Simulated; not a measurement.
# Pd2Br4As, PBE: a self-consistent calculation at fixed positions

Program: an electronic-structure code (development build), plane waves with its own PAW datasets. The cell is a crystal's, with a point defect. It was generated, and needn't be a real material.

## Input

Lengths are in Å, energies in eV and positions fractional. Keys for the starting density, mixing and convergence are left out.

```yaml
crystal:
  lattice:
    - [5.513513, 3.302705, -0.007604]
    - [-1.969581, 3.530891, 0.00535]
    - [3.730905, -0.110087, 6.415902]
  atoms:
    - { symbol: Pd, position: [0.01174, 0.947985, 0.986733] }
    - { symbol: Pd, position: [0.500827, 0.504307, 0.002816] }
    - { symbol: Br, position: [0.051335, 0.604765, 0.234869] }
    - { symbol: Br, position: [0.560683, 0.072492, 0.25246] }
    - { symbol: Br, position: [0.470868, 0.878309, 0.748296] }
    - { symbol: Br, position: [0.941281, 0.362689, 0.75921] }
    - { symbol: As, position: [0.154488, 0.809814, 0.529533] }
kpoints:
  mp_grid: { grid: [3, 5, 3], shift: [0.5, 0.5, 0.5] }
magnetization:
  spin_polarized: false
scf:
  occupations: { method: fermi_dirac, width: 0.1183 }
  lower_state_search: "off"
hamiltonian:
  pseudopotentials: { kind: paw }
  xc: pbe
basis:
  ecutwfc: 420
```

## Result

- Free energy: -29934.1370 eV per cell, -4276.3053 eV per atom (its zero depends on the PAW datasets)
- Energy extrapolated to zero smearing: -29934.0104 eV per cell
- Valence electrons: 79
- k-points at the start of the run: 23
- Spin: not polarised

Electrons near each atom are the smooth valence density's integral over a sphere (radii in Å: Pd 1.40, Br 1.40, As 1.40). The spheres may overlap, only waves up to 11 Å⁻¹ are summed, and the values aren't ionic charges.

| Atom | Electrons |
|---|---|
| Pd 1 | 17.14 |
| Pd 2 | 17.09 |
| Br 3 | 6.12 |
| Br 4 | 6.02 |
| Br 5 | 6.03 |
| Br 6 | 6.18 |
| As 7 | 13.79 |

Long-wave Fourier components of the smooth valence density, as its integral over the cell times exp(-iG·r), in electrons:

| h k l | d, Å | Re | Im |
|---|---|---|---|
| 0 0 1 | 6.422 | 19.9 | 3.52 |
| 1 0 0 | 5.751 | 6.98 | -10.6 |
| 1 0 1 | 5.740 | -4.92 | 11.9 |
| 0 1 0 | 3.858 | 4.28 | 15.8 |
| 0 1 -1 | 3.852 | -3.93 | -7.55 |
| 1 0 -1 | 3.567 | -6.88 | 5.72 |
| 1 0 2 | 3.559 | 2.26 | -10.0 |
| 1 1 0 | 3.469 | 28.3 | 4.60 |
| 1 -1 1 | 3.374 | 27.0 | 4.40 |
| 2 0 1 | 3.212 | 23.0 | 8.11 |
| 0 0 2 | 3.211 | 21.4 | -2.35 |
| 1 1 1 | 3.054 | 22.4 | 3.92 |
| 1 1 -1 | 3.051 | 4.50 | -3.02 |
| 1 -1 0 | 2.991 | 6.56 | -10.8 |

This state isn't known to be the ground state.
